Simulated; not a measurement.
# Pt4Bi8, a composed functional: a self-consistent calculation at fixed positions

Program: an electronic-structure code (development build), plane waves with its own PAW datasets. The cell is disordered. It was generated, and needn't be a real material.

## Input

Lengths are in Å, energies in eV and positions fractional. Keys for the starting density, mixing and convergence are left out.

```yaml
crystal:
  lattice:
    - [8.096442, -0.715189, -0.997181]
    - [1.398543, 5.412066, -0.916468]
    - [0.027528, -0.267671, 6.938823]
  atoms:
    - { symbol: Pt, position: [0.289548, 0.432007, 0.029934] }
    - { symbol: Pt, position: [0.929825, 0.636662, 0.877184] }
    - { symbol: Pt, position: [0.432413, 0.920372, 0.962836] }
    - { symbol: Pt, position: [0.071612, 0.085889, 0.05222] }
    - { symbol: Bi, position: [0.760898, 0.97808, 0.614973] }
    - { symbol: Bi, position: [0.754788, 0.008836, 0.181298] }
    - { symbol: Bi, position: [0.641225, 0.43277, 0.960665] }
    - { symbol: Bi, position: [0.531012, 0.391236, 0.450417] }
    - { symbol: Bi, position: [0.088991, 0.169448, 0.646545] }
    - { symbol: Bi, position: [0.899203, 0.47394, 0.350985] }
    - { symbol: Bi, position: [0.222178, 0.637598, 0.661536] }
    - { symbol: Bi, position: [0.32015, 0.868367, 0.341364] }
kpoints:
  mp_grid: { grid: [3, 4, 3], shift: [0.5, 0.0, 0.5] }
magnetization:
  spin_polarized: false
scf:
  occupations: { method: fermi_dirac, width: 0.1457 }
  lower_state_search: "off"
hamiltonian:
  pseudopotentials: { kind: paw }
  xc: { exchange: r2scan, correlation: pbesol }
basis:
  ecutwfc: 500
```

## Result

- Free energy: -149603.8722 eV per cell, -12466.9894 eV per atom (its zero depends on the PAW datasets)
- Energy extrapolated to zero smearing: -149603.6466 eV per cell
- Valence electrons: 192
- k-points at the start of the run: 19
- Spin: not polarised

Electrons near each atom are the smooth valence density's integral over a sphere (radii in Å: Pt 1.40, Bi 1.40). The spheres may overlap, only waves up to 11 Å⁻¹ are summed, and the values aren't ionic charges.

| Atom | Electrons |
|---|---|
| Pt 1 | 16.81 |
| Pt 2 | 16.88 |
| Pt 3 | 16.83 |
| Pt 4 | 16.84 |
| Bi 5 | 12.85 |
| Bi 6 | 12.89 |
| Bi 7 | 12.80 |
| Bi 8 | 12.86 |
| Bi 9 | 12.91 |
| Bi 10 | 12.85 |
| Bi 11 | 12.89 |
| Bi 12 | 12.81 |

Long-wave Fourier components of the smooth valence density, as its integral over the cell times exp(-iG·r), in electrons:

| h k l | d, Å | Re | Im |
|---|---|---|---|
| 1 0 0 | 8.028 | 9.30 | -7.91 |
| 0 0 1 | 6.785 | 25.4 | 2.82 |
| 0 1 0 | 5.479 | 0.55 | -1.25 |
| 1 0 -1 | 5.404 | -6.03 | -18.8 |
| 1 0 1 | 4.985 | 3.74 | 2.86 |
| 1 1 0 | 4.911 | 6.46 | -1.96 |
| 0 1 -1 | 4.699 | 11.6 | 7.81 |
| 1 1 -1 | 4.452 | -2.17 | 1.56 |
| 1 -1 0 | 4.219 | -2.98 | 4.79 |
| 2 0 0 | 4.014 | -7.26 | 9.56 |
| 0 1 1 | 3.929 | -6.80 | -5.94 |
| 1 -1 1 | 3.748 | 8.90 | 0.26 |
| 1 1 1 | 3.629 | -20.2 | -11.1 |
| 2 0 -1 | 3.585 | -5.17 | -0.69 |

This state isn't known to be the ground state.
